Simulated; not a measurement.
# K15F16, r2SCAN: a self-consistent calculation at fixed positions

Program: an electronic-structure code (development build), plane waves with its own PAW datasets. The cell is a crystal's, with a point defect. It was generated, and needn't be a real material.

## Input

Lengths are in Å, energies in eV and positions fractional. Keys for the starting density, mixing and convergence are left out.

```yaml
crystal:
  lattice:
    - [-5.42276093, 5.42276093, 5.42276093]
    - [5.42276093, -5.42276093, 5.42276093]
    - [5.42276093, 5.42276093, -5.42276093]
  atoms:
    - { symbol: K, position: [0.0, 0.25, 0.75] }
    - { symbol: K, position: [0.0, 0.5, 0.5] }
    - { symbol: K, position: [0.0, 0.75, 0.25] }
    - { symbol: K, position: [0.25, 0.0, 0.75] }
    - { symbol: K, position: [0.25, 0.25, 0.5] }
    - { symbol: K, position: [0.25, 0.5, 0.25] }
    - { symbol: K, position: [0.25, 0.75, 0.0] }
    - { symbol: K, position: [0.5, 0.0, 0.5] }
    - { symbol: K, position: [0.5, 0.25, 0.25] }
    - { symbol: K, position: [0.5, 0.5, 0.0] }
    - { symbol: K, position: [0.5, 0.75, 0.75] }
    - { symbol: K, position: [0.75, 0.0, 0.25] }
    - { symbol: K, position: [0.75, 0.25, 0.0] }
    - { symbol: K, position: [0.75, 0.5, 0.75] }
    - { symbol: K, position: [0.75, 0.75, 0.5] }
    - { symbol: F, position: [0.5, 0.5, 0.5] }
    - { symbol: F, position: [0.5, 0.75, 0.25] }
    - { symbol: F, position: [0.5, 0.0, 0.0] }
    - { symbol: F, position: [0.5, 0.25, 0.75] }
    - { symbol: F, position: [0.75, 0.5, 0.25] }
    - { symbol: F, position: [0.738469101, 0.738469101, 0.0], spin: 0.1667 }
    - { symbol: F, position: [0.738469101, 0.0, 0.738469101], spin: 0.1667 }
    - { symbol: F, position: [0.75, 0.25, 0.5] }
    - { symbol: F, position: [0.0, 0.5, 0.0] }
    - { symbol: F, position: [0.0, 0.738469101, 0.738469101], spin: 0.1667 }
    - { symbol: F, position: [0.0, 0.0, 0.5] }
    - { symbol: F, position: [0.0, 0.261530899, 0.261530899], spin: 0.1667 }
    - { symbol: F, position: [0.25, 0.5, 0.75] }
    - { symbol: F, position: [0.25, 0.75, 0.5] }
    - { symbol: F, position: [0.261530899, 0.0, 0.261530899], spin: 0.1667 }
    - { symbol: F, position: [0.261530899, 0.261530899, 0.0], spin: 0.1667 }
kpoints:
  mp_grid: { grid: [3, 3, 3], shift: [0.0, 0.0, 0.0] }
magnetization:
  spin_polarized: true
scf:
  occupations: { method: fermi_dirac, width: 0.0601 }
hamiltonian:
  pseudopotentials: { kind: paw }
  xc: r2scan
basis:
  ecutwfc: 500
```

## Result

- Free energy: -36133.9020 eV per cell, -1165.6097 eV per atom (its zero depends on the PAW datasets)
- Energy extrapolated to zero smearing: -36133.8114 eV per cell
- Valence electrons: 247
- k-points at the start of the run: 4
- Spin: collinear

Electrons near each atom are the smooth valence density's integral over a sphere (radii in Å: K 1.40, F 0.96). The spheres may overlap, only waves up to 11 Å⁻¹ are summed, and the values aren't ionic charges. The spin moments are the program's own, from other spheres that don't overlap.

| Atom | Electrons | Spin moment, μB |
|---|---|---|
| K 1 | 7.85 | 0.00 |
| K 2 | 7.87 | 0.00 |
| K 3 | 7.85 | 0.00 |
| K 4 | 7.85 | 0.00 |
| K 5 | 7.85 | 0.00 |
| K 6 | 7.85 | 0.00 |
| K 7 | 7.85 | 0.00 |
| K 8 | 7.87 | 0.00 |
| K 9 | 7.85 | 0.00 |
| K 10 | 7.87 | 0.00 |
| K 11 | 7.85 | 0.00 |
| K 12 | 7.85 | 0.00 |
| K 13 | 7.85 | 0.00 |
| K 14 | 7.85 | 0.00 |
| K 15 | 7.85 | 0.00 |
| F 16 | 6.70 | 0.00 |
| F 17 | 6.70 | 0.01 |
| F 18 | 6.70 | 0.00 |
| F 19 | 6.70 | 0.01 |
| F 20 | 6.70 | 0.01 |
| F 21 | 6.66 | 0.13 |
| F 22 | 6.66 | 0.13 |
| F 23 | 6.70 | 0.01 |
| F 24 | 6.70 | 0.00 |
| F 25 | 6.66 | 0.13 |
| F 26 | 6.70 | 0.00 |
| F 27 | 6.66 | 0.13 |
| F 28 | 6.70 | 0.01 |
| F 29 | 6.70 | 0.01 |
| F 30 | 6.66 | 0.13 |
| F 31 | 6.66 | 0.13 |

Long-wave Fourier components of the smooth valence density, as its integral over the cell times exp(-iG·r), in electrons:

| h k l | d, Å | Re | Im |
|---|---|---|---|
| 0 0 1 | 7.669 | -9.93 | 0.00 |
| 0 1 0 | 7.669 | -9.93 | 0.00 |
| 0 1 -1 | 7.669 | -9.93 | 0.00 |
| 1 0 0 | 7.669 | -9.93 | 0.00 |
| 1 0 -1 | 7.669 | -9.93 | 0.00 |
| 1 -1 0 | 7.669 | -9.93 | 0.00 |
| 1 1 -1 | 5.423 | -7.05 | 0.00 |
| 1 -1 1 | 5.423 | -7.05 | 0.00 |
| 1 -1 -1 | 5.423 | -7.05 | 0.00 |
| 0 1 1 | 4.428 | -8.23 | 0.00 |
| 0 1 -2 | 4.428 | -8.23 | 0.00 |
| 0 2 -1 | 4.428 | -8.23 | 0.00 |
| 1 0 1 | 4.428 | -8.23 | 0.00 |
| 1 0 -2 | 4.428 | -8.23 | 0.00 |

This state isn't known to be the ground state.
